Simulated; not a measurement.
# O4Bi2K2, PBE: a self-consistent calculation at fixed positions

Program: an electronic-structure code (development build), plane waves with its own PAW datasets. The cell matches entry 1528047 of the Crystallography Open Database, at 1.002 times its volume per atom.

## Input

Lengths are in Å, energies in eV and positions fractional. Keys for the starting density, mixing and convergence are left out.

```yaml
crystal:
  lattice:
    - [3.915017, 3.951036, 0.0]
    - [3.915017, -3.951036, 0.0]
    - [3.418621, 0.0, -4.900475]
  atoms:
    - { symbol: O, position: [0.538, 0.906, 0.726] }
    - { symbol: O, position: [0.094, 0.462, 0.774] }
    - { symbol: O, position: [0.462, 0.094, 0.274] }
    - { symbol: O, position: [0.906, 0.538, 0.226] }
    - { symbol: Bi, position: [0.1447, 0.8553, 0.75] }
    - { symbol: Bi, position: [0.8553, 0.1447, 0.25] }
    - { symbol: K, position: [0.6166, 0.3834, 0.75] }
    - { symbol: K, position: [0.3834, 0.6166, 0.25] }
kpoints:
  mp_grid: { grid: [4, 4, 4], shift: [0.0, 0.0, 0.5] }
magnetization:
  spin_polarized: false
scf:
  occupations: { method: fermi_dirac }
  lower_state_search: "off"
hamiltonian:
  pseudopotentials: { kind: paw }
  xc: pbe
basis:
  ecutwfc: 420
```

## Result

- Free energy: -30138.7053 eV per cell, -3767.3382 eV per atom (its zero depends on the PAW datasets)
- Energy extrapolated to zero smearing: -30138.7050 eV per cell
- Valence electrons: 72
- k-points at the start of the run: 20
- Spin: not polarised

Electrons near each atom are the smooth valence density's integral over a sphere (radii in Å: O 0.95, Bi 1.40, K 1.40). The spheres may overlap, only waves up to 11 Å⁻¹ are summed, and the values aren't ionic charges.

| Atom | Electrons |
|---|---|
| O 1 | 5.60 |
| O 2 | 5.60 |
| O 3 | 5.60 |
| O 4 | 5.60 |
| Bi 5 | 12.78 |
| Bi 6 | 12.78 |
| K 7 | 7.91 |
| K 8 | 7.91 |

Long-wave Fourier components of the smooth valence density, as its integral over the cell times exp(-iG·r), in electrons:

| h k l | d, Å | Re | Im |
|---|---|---|---|
| 0 1 0 | 4.984 | 1.94 | 0.00 |
| 1 0 0 | 4.984 | 1.94 | 0.00 |
| 0 1 1 | 4.686 | -14.6 | 0.00 |
| 1 0 1 | 4.686 | 14.6 | 0.00 |
| 1 -1 0 | 3.951 | -17.5 | 0.00 |
| 1 1 0 | 3.211 | 9.58 | 0.00 |
| 1 -1 1 | 3.076 | 12.5 | 0.00 |
| 1 -1 -1 | 3.076 | -12.5 | 0.00 |
| 1 1 2 | 2.910 | -11.1 | 0.00 |
| 0 1 -1 | 2.908 | 5.79 | 0.00 |
| 1 0 -1 | 2.908 | -5.79 | 0.00 |
| 0 2 1 | 2.774 | -34.5 | 0.00 |
| 2 0 1 | 2.774 | 34.5 | 0.00 |
| 0 1 2 | 2.731 | 1.16 | 0.00 |

This state isn't known to be the ground state.
